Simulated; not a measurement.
# Nb4Cr4N4F, r2SCAN: a self-consistent calculation at fixed positions

Program: an electronic-structure code (development build), plane waves with its own PAW datasets. The cell is a crystal's, with a point defect. It was generated, and needn't be a real material.

## Input

Lengths are in Å, energies in eV and positions fractional. Keys for the starting density, mixing and convergence are left out.

```yaml
crystal:
  lattice:
    - [4.383089, 0.054027, 0.064212]
    - [0.054027, 4.356451, -0.042441]
    - [0.110344, -0.072932, 7.923468]
  atoms:
    - { symbol: Nb, position: [0.97003, 0.489729, 0.683137] }
    - { symbol: Nb, position: [0.552809, 0.962545, 0.665587] }
    - { symbol: Nb, position: [0.989962, 0.99334, 0.318627] }
    - { symbol: Nb, position: [0.434858, 0.516223, 0.301429] }
    - { symbol: Cr, position: [0.993801, 0.98449, 0.926867] }
    - { symbol: Cr, position: [0.478981, 0.499415, 0.924837] }
    - { symbol: Cr, position: [0.957474, 0.516081, 0.114538] }
    - { symbol: Cr, position: [0.466108, 0.003073, 0.099959] }
    - { symbol: "N", position: [0.975204, 0.997347, 0.608692] }
    - { symbol: "N", position: [0.5201, 0.503985, 0.655646] }
    - { symbol: "N", position: [0.992455, 0.47528, 0.380373] }
    - { symbol: "N", position: [0.524299, 0.005395, 0.367712] }
    - { symbol: F, position: [0.231578, 0.808984, 0.514487] }
kpoints:
  mp_grid: { grid: [4, 4, 3], shift: [0.5, 0.5, 0.0] }
magnetization:
  spin_polarized: false
scf:
  occupations: { method: fermi_dirac }
  lower_state_search: "off"
hamiltonian:
  pseudopotentials: { kind: paw }
  xc: r2scan
total_charge: -2
basis:
  ecutwfc: 500
```

## Result

- Free energy: -34096.4813 eV per cell, -2622.8063 eV per atom (its zero depends on the PAW datasets)
- Energy extrapolated to zero smearing: -34096.3634 eV per cell
- Valence electrons: 137
- k-points at the start of the run: 24
- Spin: not polarised

Electrons near each atom are the smooth valence density's integral over a sphere (radii in Å: Nb 1.40, Cr 1.40, N 1.02, F 0.96). The spheres may overlap, only waves up to 11 Å⁻¹ are summed, and the values aren't ionic charges.

| Atom | Electrons |
|---|---|
| Nb 1 | 11.77 |
| Nb 2 | 12.14 |
| Nb 3 | 11.94 |
| Nb 4 | 11.84 |
| Cr 5 | 13.49 |
| Cr 6 | 13.60 |
| Cr 7 | 13.83 |
| Cr 8 | 13.81 |
| N 9 | 5.29 |
| N 10 | 5.16 |
| N 11 | 5.11 |
| N 12 | 5.10 |
| F 13 | 7.12 |

Long-wave Fourier components of the smooth valence density, as its integral over the cell times exp(-iG·r), in electrons:

| h k l | d, Å | Re | Im |
|---|---|---|---|
| 0 0 1 | 7.920 | 5.22 | -4.77 |
| 1 0 0 | 4.381 | 1.74 | -2.79 |
| 0 1 0 | 4.355 | 1.98 | 9.97 |
| 0 0 2 | 3.960 | 0.23 | -6.64 |
| 1 0 1 | 3.881 | -8.18 | 1.69 |
| 0 1 -1 | 3.848 | -2.65 | -4.01 |
| 1 0 -1 | 3.787 | 2.65 | 3.59 |
| 0 1 1 | 3.785 | -4.69 | -5.19 |
| 1 1 0 | 3.128 | 5.29 | -0.37 |
| 1 -1 0 | 3.050 | -3.81 | -0.02 |
| 1 0 2 | 2.981 | 5.69 | -4.56 |
| 0 1 -2 | 2.959 | 5.23 | 4.04 |
| 1 1 1 | 2.916 | -0.96 | 6.31 |
| 1 1 -1 | 2.903 | -2.03 | -5.67 |

This state isn't known to be the ground state.
